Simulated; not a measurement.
# RbF3, PBE: a self-consistent calculation at fixed positions

Program: an electronic-structure code (development build), plane waves with its own PAW datasets. The system is an isolated atom, molecule or cluster in a periodic box.

## Input

Lengths are in Å, energies in eV and positions fractional. Keys for the starting density, mixing and convergence are left out.

```yaml
crystal:
  lattice:
    - [13.177465, 0.0, 0.0]
    - [0.0, 15.82554, 0.0]
    - [0.0, 0.0, 16.219862]
  atoms:
    - { symbol: Rb, position: [0.451649794, 0.535210521, 0.503956536] }
    - { symbol: F, position: [0.504322864, 0.376075606, 0.520007804] }
    - { symbol: F, position: [0.548350206, 0.591486633, 0.366932809] }
    - { symbol: F, position: [0.537828412, 0.623924394, 0.633067191] }
kpoints:
  mp_grid: { grid: [1, 1, 1], shift: [0.0, 0.0, 0.0] }
magnetization:
  spin_polarized: false
scf:
  occupations: { method: methfessel_paxton, width: 0.0984 }
  lower_state_search: "off"
hamiltonian:
  pseudopotentials: { kind: paw }
  xc: pbe
basis:
  ecutwfc: 420
```

## Result

- Free energy: -5686.4148 eV per cell, -1421.6037 eV per atom (its zero depends on the PAW datasets)
- Energy extrapolated to zero smearing: -5686.4003 eV per cell
- Valence electrons: 30
- k-points at the start of the run: 1
- Spin: not polarised

Electrons near each atom are the smooth valence density's integral over a sphere (radii in Å: Rb 1.40, F 0.96). The spheres may overlap, only waves up to 11 Å⁻¹ are summed, and the values aren't ionic charges.

| Atom | Electrons |
|---|---|
| Rb 1 | 7.44 |
| F 2 | 6.41 |
| F 3 | 6.40 |
| F 4 | 6.40 |

Long-wave Fourier components of the smooth valence density, as its integral over the cell times exp(-iG·r), in electrons:

| h k l | d, Å | Re | Im |
|---|---|---|---|
| 0 0 1 | 16.220 | -24.8 | 1.10 |
| 0 1 0 | 15.825 | -24.0 | 5.65 |
| 1 0 0 | 13.178 | -28.5 | 1.65 |
| 0 1 1 | 11.327 | 19.8 | -2.84 |
| 0 1 -1 | 11.327 | 20.3 | -2.54 |
| 1 0 1 | 10.228 | 23.9 | -1.57 |
| 1 0 -1 | 10.228 | 23.1 | 0.75 |
| 1 1 0 | 10.127 | 21.1 | -5.98 |
| 1 -1 0 | 10.127 | 24.4 | 4.29 |
| 1 1 1 | 8.590 | -18.2 | 2.48 |
| 1 1 -1 | 8.590 | -17.8 | 1.98 |
| 1 -1 1 | 8.590 | -20.6 | -2.22 |
| 1 -1 -1 | 8.590 | -19.1 | -2.65 |
| 0 0 2 | 8.110 | 12.8 | -2.10 |

This state isn't known to be the ground state.
